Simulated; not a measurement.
# ZrCs2Cl6, PBE with spin-orbit coupling: a self-consistent calculation at fixed positions

Program: an electronic-structure code (development build), plane waves with its own PAW datasets. The cell is a known structure type with other elements put in, at an estimated volume. It was generated, and needn't be a real material.

## Input

Lengths are in Å, energies in eV and positions fractional. Keys for the starting density, mixing and convergence are left out.

```yaml
crystal:
  lattice:
    - [0.0, 5.174308, 5.174308]
    - [5.174308, 0.0, 5.174308]
    - [5.174308, 5.174308, 0.0]
  atoms:
    - { symbol: Zr, position: [0.0, 0.0, 0.0] }
    - { symbol: Cs, position: [0.25, 0.25, 0.25] }
    - { symbol: Cs, position: [0.75, 0.75, 0.75] }
    - { symbol: Cl, position: [0.76, 0.24, 0.24] }
    - { symbol: Cl, position: [0.24, 0.76, 0.24] }
    - { symbol: Cl, position: [0.24, 0.76, 0.76] }
    - { symbol: Cl, position: [0.76, 0.24, 0.76] }
    - { symbol: Cl, position: [0.24, 0.24, 0.76] }
    - { symbol: Cl, position: [0.76, 0.76, 0.24] }
kpoints:
  mp_grid: { grid: [3, 3, 3], shift: [0.0, 0.0, 0.0] }
magnetization:
  noncollinear: true
  spin_orbit: true
scf:
  occupations: { method: fermi_dirac, width: 0.1234 }
hamiltonian:
  pseudopotentials: { kind: paw_fr }
  xc: pbe
basis:
  ecutwfc: 420
```

## Result

- Free energy: -22029.8722 eV per cell, -2447.7636 eV per atom (its zero depends on the PAW datasets)
- Energy extrapolated to zero smearing: -22029.8722 eV per cell
- Valence electrons: 72
- k-points at the start of the run: 4
- Spin: spinor wavefunctions, with every site's spin moment under 0.01 μB

Electrons near each atom are the smooth valence density's integral over a sphere (radii in Å: Zr 1.40, Cs 1.40, Cl 1.28). The spheres may overlap, only waves up to 11 Å⁻¹ are summed, and the values aren't ionic charges.

| Atom | Electrons |
|---|---|
| Zr 1 | 9.96 |
| Cs 2 | 6.69 |
| Cs 3 | 6.69 |
| Cl 4 | 6.24 |
| Cl 5 | 6.24 |
| Cl 6 | 6.24 |
| Cl 7 | 6.24 |
| Cl 8 | 6.24 |
| Cl 9 | 6.24 |

Long-wave Fourier components of the smooth valence density, as its integral over the cell times exp(-iG·r), in electrons:

| h k l | d, Å | Re | Im |
|---|---|---|---|
| 0 0 1 | 5.975 | 11.8 | 0.00 |
| 0 1 0 | 5.975 | 11.8 | 0.00 |
| 1 0 0 | 5.975 | 11.8 | 0.00 |
| 1 1 1 | 5.975 | 11.8 | 0.00 |
| 0 1 1 | 5.174 | 8.36 | 0.00 |
| 1 0 1 | 5.174 | 8.36 | 0.00 |
| 1 1 0 | 5.174 | 8.36 | 0.00 |
| 0 1 -1 | 3.659 | 6.61 | 0.00 |
| 1 0 -1 | 3.659 | 6.61 | 0.00 |
| 1 1 2 | 3.659 | 6.61 | 0.00 |
| 1 2 1 | 3.659 | 6.61 | 0.00 |
| 1 -1 0 | 3.659 | 6.61 | 0.00 |
| 2 1 1 | 3.659 | 6.61 | 0.00 |
| 0 1 2 | 3.120 | 5.54 | 0.00 |

This state isn't known to be the ground state.
